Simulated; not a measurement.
# S2Cl8Sm4, PBE: a self-consistent calculation at fixed positions

Program: an electronic-structure code (development build), plane waves with its own PAW datasets. The cell is strained, with displaced atoms. It was generated, and needn't be a real material.

## Input

Lengths are in Å, energies in eV and positions fractional. Keys for the starting density, mixing and convergence are left out.

```yaml
crystal:
  lattice:
    - [-0.207939, 6.365603, 0.081032]
    - [7.604718, -3.429917, -0.183606]
    - [1.102351, -0.12011, -6.761648]
  atoms:
    - { symbol: S, position: [0.934129, 0.9988, 0.751228] }
    - { symbol: S, position: [0.064312, 0.999015, 0.245477] }
    - { symbol: Cl, position: [0.303906, 0.827054, 0.917646] }
    - { symbol: Cl, position: [0.488316, 0.175382, 0.574161] }
    - { symbol: Cl, position: [0.699937, 0.17872, 0.071877] }
    - { symbol: Cl, position: [0.520814, 0.825062, 0.43319] }
    - { symbol: Cl, position: [0.141075, 0.445774, 0.683221] }
    - { symbol: Cl, position: [0.688575, 0.554901, 0.817262] }
    - { symbol: Cl, position: [0.863285, 0.560249, 0.313899] }
    - { symbol: Cl, position: [0.304443, 0.437709, 0.183868] }
    - { symbol: Sm, position: [0.310617, 0.216645, 0.914573] }
    - { symbol: Sm, position: [0.108458, 0.791529, 0.577882] }
    - { symbol: Sm, position: [0.691271, 0.78613, 0.080262] }
    - { symbol: Sm, position: [0.907723, 0.21802, 0.42034] }
kpoints:
  mp_grid: { grid: [3, 3, 3], shift: [0.5, 0.0, 0.0] }
magnetization:
  spin_polarized: false
scf:
  occupations: { method: fermi_dirac, width: 0.0329 }
  lower_state_search: "off"
hamiltonian:
  pseudopotentials: { kind: paw }
  xc: pbe
basis:
  ecutwfc: 420
```

## Result

- Free energy: -43427.8089 eV per cell, -3101.9864 eV per atom (its zero depends on the PAW datasets)
- Energy extrapolated to zero smearing: -43427.6520 eV per cell
- Valence electrons: 132
- k-points at the start of the run: 14
- Spin: not polarised

Electrons near each atom are the smooth valence density's integral over a sphere (radii in Å: S 1.32, Cl 1.28, Sm 1.40). The spheres may overlap, only waves up to 11 Å⁻¹ are summed, and the values aren't ionic charges.

| Atom | Electrons |
|---|---|
| S 1 | 5.46 |
| S 2 | 5.46 |
| Cl 3 | 6.27 |
| Cl 4 | 6.26 |
| Cl 5 | 6.26 |
| Cl 6 | 6.26 |
| Cl 7 | 6.26 |
| Cl 8 | 6.26 |
| Cl 9 | 6.25 |
| Cl 10 | 6.27 |
| Sm 11 | 13.66 |
| Sm 12 | 13.64 |
| Sm 13 | 13.66 |
| Sm 14 | 13.63 |

Long-wave Fourier components of the smooth valence density, as its integral over the cell times exp(-iG·r), in electrons:

| h k l | d, Å | Re | Im |
|---|---|---|---|
| 0 1 0 | 7.370 | 10.9 | -0.34 |
| 0 0 1 | 6.738 | -0.28 | 0.80 |
| 1 -1 0 | 5.967 | 8.62 | 0.26 |
| 1 0 0 | 5.711 | 8.34 | -0.76 |
| 0 1 1 | 5.484 | -0.23 | 0.29 |
| 1 -1 -1 | 4.693 | 7.28 | 0.08 |
| 0 1 -1 | 4.582 | -0.49 | -0.70 |
| 1 0 1 | 4.463 | -4.06 | -0.24 |
| 1 -1 1 | 4.271 | 38.0 | -0.70 |
| 1 0 -1 | 4.258 | -37.4 | 2.32 |
| 1 -2 0 | 4.006 | -6.27 | -0.17 |
| 1 1 0 | 3.778 | -4.54 | -0.69 |
| 1 -2 -1 | 3.715 | 25.4 | -0.18 |
| 0 2 0 | 3.685 | -26.8 | 1.78 |

This state isn't known to be the ground state.
